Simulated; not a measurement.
# NiCu2S4, PBE: a self-consistent calculation at fixed positions

Program: an electronic-structure code (development build), plane waves with its own PAW datasets. The cell is a known structure type with other elements put in, at an estimated volume. It was generated, and needn't be a real material.

## Input

Lengths are in Å, energies in eV and positions fractional. Keys for the starting density, mixing and convergence are left out.

```yaml
crystal:
  lattice:
    - [0.0, 3.46289466, 0.0]
    - [6.01450087, 0.0, 0.0]
    - [-2.90390032, 1.73144733, -5.63890828]
  atoms:
    - { symbol: Ni, position: [0.5, 0.5, 0.0], spin: 2, spin_axis: [1.0, 0.0, 0.0] }
    - { symbol: Cu, position: [0.242, 0.7673, 0.516], spin: 1, spin_axis: [-0.5, 0.86602, 0.0] }
    - { symbol: Cu, position: [0.758, 0.2327, 0.484], spin: 1, spin_axis: [-0.49999, -0.86603, 0.0] }
    - { symbol: S, position: [0.87, 0.478, 0.26] }
    - { symbol: S, position: [0.13, 0.522, 0.74] }
    - { symbol: S, position: [0.381, 0.942, 0.238] }
    - { symbol: S, position: [0.619, 0.058, 0.762] }
kpoints:
  mp_grid: { grid: [5, 4, 3], shift: [0.0, 0.5, 0.0] }
magnetization:
  noncollinear: true
  spin_orbit: false
scf:
  occupations: { method: methfessel_paxton, width: 0.0883 }
hamiltonian:
  pseudopotentials: { kind: paw }
  xc: pbe
basis:
  ecutwfc: 420
```

## Result

- Free energy: -22698.3186 eV per cell, -3242.6169 eV per atom (its zero depends on the PAW datasets)
- Energy extrapolated to zero smearing: -22698.3185 eV per cell
- Valence electrons: 80
- k-points at the start of the run: 30
- Spin: spinor wavefunctions, with every site's spin moment under 0.01 μB

Electrons near each atom are the smooth valence density's integral over a sphere (radii in Å: Ni 1.38, Cu 1.40, S 1.32). The spheres may overlap, only waves up to 11 Å⁻¹ are summed, and the values aren't ionic charges.

| Atom | Electrons |
|---|---|
| Ni 1 | 17.58 |
| Cu 2 | 18.53 |
| Cu 3 | 18.53 |
| S 4 | 5.28 |
| S 5 | 5.28 |
| S 6 | 5.22 |
| S 7 | 5.22 |

Long-wave Fourier components of the smooth valence density, as its integral over the cell times exp(-iG·r), in electrons:

| h k l | d, Å | Re | Im |
|---|---|---|---|
| 0 0 1 | 5.639 | -18.0 | 0.00 |
| 0 1 0 | 5.347 | -12.9 | 0.00 |
| 0 1 -1 | 5.266 | -17.2 | 0.00 |
| 1 0 0 | 3.310 | -12.9 | 0.00 |
| 1 0 1 | 3.310 | -12.9 | 0.00 |
| 0 1 1 | 3.214 | -18.1 | 0.00 |
| 0 1 -2 | 3.162 | -16.6 | 0.00 |
| 0 2 -1 | 3.007 | 37.5 | 0.00 |
| 1 1 0 | 3.001 | 37.2 | 0.00 |
| 1 -1 1 | 3.001 | 37.3 | 0.00 |
| 0 0 2 | 2.820 | 31.7 | 0.00 |
| 0 2 0 | 2.674 | -7.01 | 0.00 |
| 1 1 1 | 2.659 | -21.1 | 0.00 |
| 1 -1 0 | 2.659 | -21.1 | 0.00 |

This state isn't known to be the ground state.
